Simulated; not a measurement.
# Mn2Cr4S8, PBE: a self-consistent calculation at fixed positions

Program: an electronic-structure code (development build), plane waves with its own PAW datasets. The cell is strained, with displaced atoms. It was generated, and needn't be a real material.

## Input

Lengths are in Å, energies in eV and positions fractional. Keys for the starting density, mixing and convergence are left out.

```yaml
crystal:
  lattice:
    - [-8.0e-06, 4.987125, 4.989195]
    - [4.996692, -4.6e-05, 4.989233]
    - [5.000449, 4.990919, -0.003803]
  atoms:
    - { symbol: Mn, position: [0.991702, 0.004191, 0.99613] }
    - { symbol: Mn, position: [0.249456, 0.262452, 0.237146] }
    - { symbol: Cr, position: [0.621678, 0.639537, 0.631753] }
    - { symbol: Cr, position: [0.107648, 0.625975, 0.627085] }
    - { symbol: Cr, position: [0.622711, 0.625564, 0.114381] }
    - { symbol: Cr, position: [0.617767, 0.118185, 0.627843] }
    - { symbol: S, position: [0.386538, 0.385477, 0.379521] }
    - { symbol: S, position: [0.404213, 0.863409, 0.867131] }
    - { symbol: S, position: [0.382443, 0.391891, 0.836828] }
    - { symbol: S, position: [0.873141, 0.405603, 0.868267] }
    - { symbol: S, position: [0.852643, 0.399652, 0.385019] }
    - { symbol: S, position: [0.865209, 0.862616, 0.868135] }
    - { symbol: S, position: [0.395744, 0.838796, 0.382937] }
    - { symbol: S, position: [0.886187, 0.861946, 0.398379] }
kpoints:
  mp_grid: { grid: [3, 3, 3], shift: [0.0, 0.5, 0.0] }
magnetization:
  spin_polarized: false
scf:
  occupations: { method: fermi_dirac }
  lower_state_search: "off"
hamiltonian:
  pseudopotentials: { kind: paw }
  xc: pbe
basis:
  ecutwfc: 420
```

## Result

- Free energy: -28528.1039 eV per cell, -2037.7217 eV per atom (its zero depends on the PAW datasets)
- Energy extrapolated to zero smearing: -28527.6394 eV per cell
- Valence electrons: 134
- k-points at the start of the run: 14
- Spin: not polarised

Electrons near each atom are the smooth valence density's integral over a sphere (radii in Å: Mn 1.40, Cr 1.40, S 1.32). The spheres may overlap, only waves up to 11 Å⁻¹ are summed, and the values aren't ionic charges.

| Atom | Electrons |
|---|---|
| Mn 1 | 14.50 |
| Mn 2 | 14.46 |
| Cr 3 | 13.49 |
| Cr 4 | 13.61 |
| Cr 5 | 13.53 |
| Cr 6 | 13.39 |
| S 7 | 5.43 |
| S 8 | 5.51 |
| S 9 | 5.42 |
| S 10 | 5.51 |
| S 11 | 5.37 |
| S 12 | 5.45 |
| S 13 | 5.37 |
| S 14 | 5.48 |

Long-wave Fourier components of the smooth valence density, as the integral over the cell of the density times exp(-iG·r), in electrons:

| h k l | d, Å | Re | Im |
|---|---|---|---|
| 0 0 1 | 5.770 | -4.09 | 7.82 |
| 0 1 0 | 5.764 | -7.14 | 8.31 |
| 1 0 0 | 5.764 | -5.72 | 7.04 |
| 1 1 1 | 5.764 | -3.63 | -8.86 |
| 0 1 1 | 4.999 | -2.12 | 0.02 |
| 1 1 0 | 4.991 | -3.24 | 1.19 |
| 1 0 1 | 4.989 | -1.82 | -0.08 |
| 1 0 -1 | 3.533 | 22.8 | 0.37 |
| 1 1 2 | 3.533 | 23.1 | 2.17 |
| 1 2 1 | 3.531 | 23.1 | 1.11 |
| 0 1 -1 | 3.530 | 22.9 | -2.71 |
| 1 -1 0 | 3.530 | 22.9 | 1.93 |
| 2 1 1 | 3.527 | 22.8 | 1.64 |
| 0 1 2 | 3.015 | 22.4 | 22.6 |

This state isn't known to be the ground state. Spin polarisation was switched off, and a magnetic state may lie much lower.
